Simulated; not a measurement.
# Cr2As2, PBEsol: a self-consistent calculation at fixed positions

Program: an electronic-structure code (development build), plane waves with its own PAW datasets. The cell is a known structure type with other elements put in, at an estimated volume. It was generated, and needn't be a real material.

## Input

Lengths are in Å, energies in eV and positions fractional. Keys for the starting density, mixing and convergence are left out.

```yaml
crystal:
  lattice:
    - [5.16697226, 2.58348613, 2.58348613]
    - [2.58348613, 5.16697226, 2.58348613]
    - [2.58348613, 2.58348613, 5.16697226]
  atoms:
    - { symbol: Cr, position: [0.0, 0.0, 0.0], spin: 3.0 }
    - { symbol: Cr, position: [0.5, 0.5, 0.5], spin: 3.0 }
    - { symbol: As, position: [0.25, 0.25, 0.25] }
    - { symbol: As, position: [0.75, 0.75, 0.75] }
kpoints:
  mp_grid: { grid: [6, 6, 6], shift: [0.0, 0.0, 0.0] }
magnetization:
  spin_polarized: true
scf:
  occupations: { method: fermi_dirac }
hamiltonian:
  pseudopotentials: { kind: paw }
  xc: pbesol
basis:
  ecutwfc: 420
```

## Result

- Free energy: -16324.1250 eV per cell, -4081.0313 eV per atom (its zero depends on the PAW datasets)
- Energy extrapolated to zero smearing: -16324.0873 eV per cell
- Valence electrons: 58
- k-points at the start of the run: 32
- Spin: collinear
- Total spin moment of the cell: about 5.9 μB

Electrons near each atom are the smooth valence density's integral over a sphere (radii in Å: Cr 1.40, As 1.40). The spheres may overlap, only waves up to 11 Å⁻¹ are summed, and the values aren't ionic charges. The spin moments are the program's own, from other spheres that don't overlap.

| Atom | Electrons | Spin moment, μB |
|---|---|---|
| Cr 1 | 13.24 | 2.86 |
| Cr 2 | 13.24 | 2.86 |
| As 3 | 14.22 | -0.16 |
| As 4 | 14.22 | -0.16 |

Long-wave Fourier components of the smooth valence density, as the integral over the cell of the density times exp(-iG·r), in electrons:

| h k l | d, Å | Re | Im |
|---|---|---|---|
| 2 2 2 | 2.983 | -1.39 | 0.00 |
| 0 1 1 | 2.983 | -1.39 | 0.00 |
| 1 0 1 | 2.983 | -1.39 | 0.00 |
| 1 1 0 | 2.983 | -1.39 | 0.00 |
| 1 2 1 | 2.583 | 34.8 | 0.00 |
| 1 1 2 | 2.583 | 34.8 | 0.00 |
| 2 1 1 | 2.583 | 34.8 | 0.00 |
| 3 2 3 | 1.827 | 24.9 | 0.00 |
| 3 3 2 | 1.827 | 24.9 | 0.00 |
| 1 0 -1 | 1.827 | 24.9 | 0.00 |
| 1 -1 0 | 1.827 | 24.9 | 0.00 |
| 2 3 3 | 1.827 | 24.9 | 0.00 |
| 0 1 -1 | 1.827 | 24.9 | 0.00 |
| 1 3 2 | 1.558 | -1.03 | 0.00 |

This state isn't known to be the ground state.
